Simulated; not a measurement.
# YBaFe2O5, r2SCAN: a self-consistent calculation at fixed positions

Program: an electronic-structure code (development build), plane waves with its own PAW datasets. The cell is a slab in vacuum. It was generated, and needn't be a real material.

## Input

Lengths are in Å, energies in eV and positions fractional. Keys for the starting density, mixing and convergence are left out.

```yaml
crystal:
  lattice:
    - [5.433456, 0.0, 0.0]
    - [0.185598, -7.771774, 0.0]
    - [0.0, 0.0, 18.5998072]
  atoms:
    - { symbol: "Y", position: [0.357057, 0.505032, 0.5318614] }
    - { symbol: Ba, position: [0.432554, 0.993415, 0.53533494] }
    - { symbol: Fe, position: [0.888568, 0.258321, 0.54300602] }
    - { symbol: Fe, position: [0.842342, 0.73748, 0.52297627] }
    - { symbol: O, position: [0.897543, 0.019506, 0.52045058] }
    - { symbol: O, position: [0.631, 0.306154, 0.4579483] }
    - { symbol: O, position: [0.601261, 0.678127, 0.46325942] }
    - { symbol: O, position: [0.134173, 0.315493, 0.45699399] }
    - { symbol: O, position: [0.156001, 0.694965, 0.45956847] }
kpoints:
  mp_grid: { grid: [4, 3, 1], shift: [0.0, 0.0, 0.0] }
magnetization:
  spin_polarized: false
scf:
  occupations: { method: fermi_dirac }
  lower_state_search: "off"
hamiltonian:
  pseudopotentials: { kind: paw }
  xc: r2scan
efield:
  axis: 3
  dipole_correction: true
  amplitude: -0.286
basis:
  ecutwfc: 500
```

## Result

- Free energy: -21628.0199 eV per cell, -2403.1133 eV per atom (its zero depends on the PAW datasets)
- Energy extrapolated to zero smearing: -21627.8141 eV per cell
- Valence electrons: 83
- k-points at the start of the run: 7
- Spin: not polarised

Electrons near each atom are the smooth valence density's integral over a sphere (radii in Å: Y 1.40, Ba 1.40, Fe 1.40, O 0.95). The spheres may overlap, only waves up to 11 Å⁻¹ are summed, and the values aren't ionic charges.

| Atom | Electrons |
|---|---|
| Y 1 | 8.83 |
| Ba 2 | 7.34 |
| Fe 3 | 15.44 |
| Fe 4 | 15.69 |
| O 5 | 5.56 |
| O 6 | 5.35 |
| O 7 | 5.53 |
| O 8 | 5.35 |
| O 9 | 5.43 |

Long-wave Fourier components of the smooth valence density, as the integral over the cell of the density times exp(-iG·r), in electrons:

| h k l | d, Å | Re | Im |
|---|---|---|---|
| 0 0 1 | 18.600 | -79.8 | 5.25 |
| 0 0 2 | 9.300 | 70.7 | -9.53 |
| 0 1 0 | 7.772 | -6.49 | -0.25 |
| 0 1 1 | 7.171 | 7.64 | 2.25 |
| 0 1 -1 | 7.171 | 4.66 | -2.64 |
| 0 0 3 | 6.200 | -57.7 | 12.4 |
| 0 1 2 | 5.963 | -7.92 | -3.21 |
| 0 1 -2 | 5.963 | -2.49 | 6.04 |
| 1 0 0 | 5.432 | 10.6 | 14.0 |
| 1 0 1 | 5.214 | -13.7 | -11.1 |
| 1 0 -1 | 5.214 | -7.05 | -16.2 |
| 0 1 3 | 4.847 | 7.34 | 3.10 |
| 0 1 -3 | 4.847 | 0.36 | -9.44 |
| 1 0 2 | 4.690 | 15.9 | 7.78 |

This state isn't known to be the ground state. Spin polarisation was switched off, and a magnetic state may lie much lower.
